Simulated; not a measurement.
# Co2ScSn, a composed functional: a self-consistent calculation at fixed positions

Program: an electronic-structure code (development build), plane waves with its own PAW datasets. The cell is strained, with displaced atoms. It was generated, and needn't be a real material.

## Input

Lengths are in Å, energies in eV and positions fractional. Keys for the starting density, mixing and convergence are left out.

```yaml
crystal:
  lattice:
    - [-0.014006, 2.964436, 3.131604]
    - [3.10372, 0.022951, 3.094647]
    - [3.083571, 2.90733, 0.0431]
  atoms:
    - { symbol: Co, position: [0.25035, 0.252012, 0.238525] }
    - { symbol: Co, position: [0.75896, 0.735029, 0.747942] }
    - { symbol: Sc, position: [0.480582, 0.521448, 0.504105] }
    - { symbol: Sn, position: [0.002268, 0.98018, 0.011471] }
kpoints:
  mp_grid: { grid: [5, 5, 5], shift: [0.0, 0.0, 0.5] }
magnetization:
  spin_polarized: false
scf:
  occupations: { method: gaussian, width: 0.0302 }
  lower_state_search: "off"
hamiltonian:
  pseudopotentials: { kind: paw }
  xc: { exchange: r2scan, correlation: pbesol }
basis:
  ecutwfc: 500
```

## Result

- Free energy: -18463.9590 eV per cell, -4615.9897 eV per atom (its zero depends on the PAW datasets)
- Energy extrapolated to zero smearing: -18463.9566 eV per cell
- Valence electrons: 59
- k-points at the start of the run: 63
- Spin: not polarised

Electrons near each atom are the smooth valence density's integral over a sphere (radii in Å: Co 1.39, Sc 1.40, Sn 1.40). The spheres may overlap, only waves up to 11 Å⁻¹ are summed, and the values aren't ionic charges.

| Atom | Electrons |
|---|---|
| Co 1 | 16.93 |
| Co 2 | 16.92 |
| Sc 3 | 9.99 |
| Sn 4 | 12.68 |

Long-wave Fourier components of the smooth valence density, as the integral over the cell of the density times exp(-iG·r), in electrons:

| h k l | d, Å | Re | Im |
|---|---|---|---|
| 1 0 0 | 3.548 | 2.87 | -1.05 |
| 1 1 1 | 3.525 | 1.97 | 0.63 |
| 0 1 0 | 3.489 | 0.58 | 2.06 |
| 0 0 1 | 3.458 | 2.82 | -0.44 |
| 0 1 1 | 3.100 | -10.8 | -2.78 |
| 1 1 0 | 3.091 | -10.9 | 0.55 |
| 1 0 1 | 2.924 | -10.9 | -0.43 |
| 1 2 1 | 2.191 | 30.8 | 2.11 |
| 1 0 -1 | 2.187 | 30.9 | -0.48 |
| 2 1 1 | 2.153 | 30.6 | 1.01 |
| 1 -1 0 | 2.139 | 30.1 | -1.08 |
| 1 1 2 | 2.115 | 29.9 | 1.47 |
| 0 1 -1 | 2.096 | 29.6 | 0.57 |
| 2 1 0 | 1.870 | 1.06 | 0.07 |

This state isn't known to be the ground state. Spin polarisation was switched off, and a magnetic state may lie much lower.
